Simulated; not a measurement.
# Se8Al4Li4, r2SCAN: a self-consistent calculation at fixed positions

Program: an electronic-structure code (development build), plane waves with its own PAW datasets. The cell is a crystal's, with a point defect. It was generated, and needn't be a real material.

## Input

Lengths are in Å, energies in eV and positions fractional. Keys for the starting density, mixing and convergence are left out.

```yaml
crystal:
  lattice:
    - [6.674863, 0.150298, -0.162934]
    - [0.182085, 8.528867, -0.010407]
    - [-0.155789, -0.008213, 6.430555]
  atoms:
    - { symbol: Se, position: [0.03862, 0.117693, 0.629454] }
    - { symbol: Se, position: [0.933991, 0.883835, 0.143848] }
    - { symbol: Se, position: [0.433835, 0.605708, 0.127208] }
    - { symbol: Se, position: [0.555777, 0.392816, 0.617648] }
    - { symbol: Se, position: [0.413223, 0.140208, 0.099611] }
    - { symbol: Se, position: [0.583857, 0.8554, 0.607211] }
    - { symbol: Se, position: [0.084251, 0.631911, 0.62272] }
    - { symbol: Se, position: [0.901146, 0.366197, 0.117156] }
    - { symbol: Al, position: [0.06104, 0.123755, 0.998041] }
    - { symbol: Li, position: [0.91842, 0.883286, 0.498378] }
    - { symbol: Al, position: [0.421486, 0.62846, 0.502606] }
    - { symbol: Al, position: [0.570031, 0.375038, 0.997507] }
    - { symbol: Li, position: [0.078929, 0.627833, 0.010549] }
    - { symbol: Li, position: [0.912762, 0.383533, 0.508947] }
    - { symbol: Al, position: [0.426382, 0.130223, 0.508051] }
    - { symbol: Li, position: [0.585736, 0.877568, 0.998742] }
kpoints:
  mp_grid: { grid: [3, 2, 3], shift: [0.5, 0.0, 0.5] }
magnetization:
  spin_polarized: false
scf:
  occupations: { method: fermi_dirac }
  lower_state_search: "off"
hamiltonian:
  pseudopotentials: { kind: paw }
  xc: r2scan
basis:
  ecutwfc: 500
```

## Result

- Free energy: -46824.3875 eV per cell, -2926.5242 eV per atom (its zero depends on the PAW datasets)
- Energy extrapolated to zero smearing: -46824.3822 eV per cell
- Valence electrons: 152
- k-points at the start of the run: 10
- Spin: not polarised

Electrons near each atom are the smooth valence density's integral over a sphere (radii in Å: Se 1.40, Al 1.40, Li 1.40). The spheres may overlap, only waves up to 11 Å⁻¹ are summed, and the values aren't ionic charges.

| Atom | Electrons |
|---|---|
| Se 1 | 15.14 |
| Se 2 | 15.15 |
| Se 3 | 15.25 |
| Se 4 | 15.28 |
| Se 5 | 15.19 |
| Se 6 | 15.16 |
| Se 7 | 15.14 |
| Se 8 | 15.24 |
| Al 9 | 2.18 |
| Li 10 | 3.21 |
| Al 11 | 2.31 |
| Al 12 | 2.34 |
| Li 13 | 2.81 |
| Li 14 | 2.86 |
| Al 15 | 1.71 |
| Li 16 | 2.75 |

Long-wave Fourier components of the smooth valence density, as the integral over the cell of the density times exp(-iG·r), in electrons:

| h k l | d, Å | Re | Im |
|---|---|---|---|
| 0 1 0 | 8.523 | -2.64 | 0.73 |
| 1 0 0 | 6.664 | 1.36 | 3.29 |
| 0 0 1 | 6.425 | -0.78 | -0.46 |
| 1 1 0 | 5.365 | 9.26 | 2.31 |
| 1 -1 0 | 5.142 | 7.54 | 2.47 |
| 0 1 -1 | 5.133 | 1.13 | -6.32 |
| 0 1 1 | 5.128 | -0.67 | -6.96 |
| 1 0 -1 | 4.742 | -4.07 | -2.96 |
| 1 0 1 | 4.517 | -1.22 | -2.31 |
| 0 2 0 | 4.261 | 0.86 | 2.20 |
| 1 1 -1 | 4.201 | -3.14 | 0.14 |
| 1 -1 -1 | 4.089 | 0.34 | -3.72 |
| 1 1 1 | 4.040 | -2.34 | -2.18 |
| 1 -1 1 | 3.944 | -5.61 | -6.70 |

This state isn't known to be the ground state.
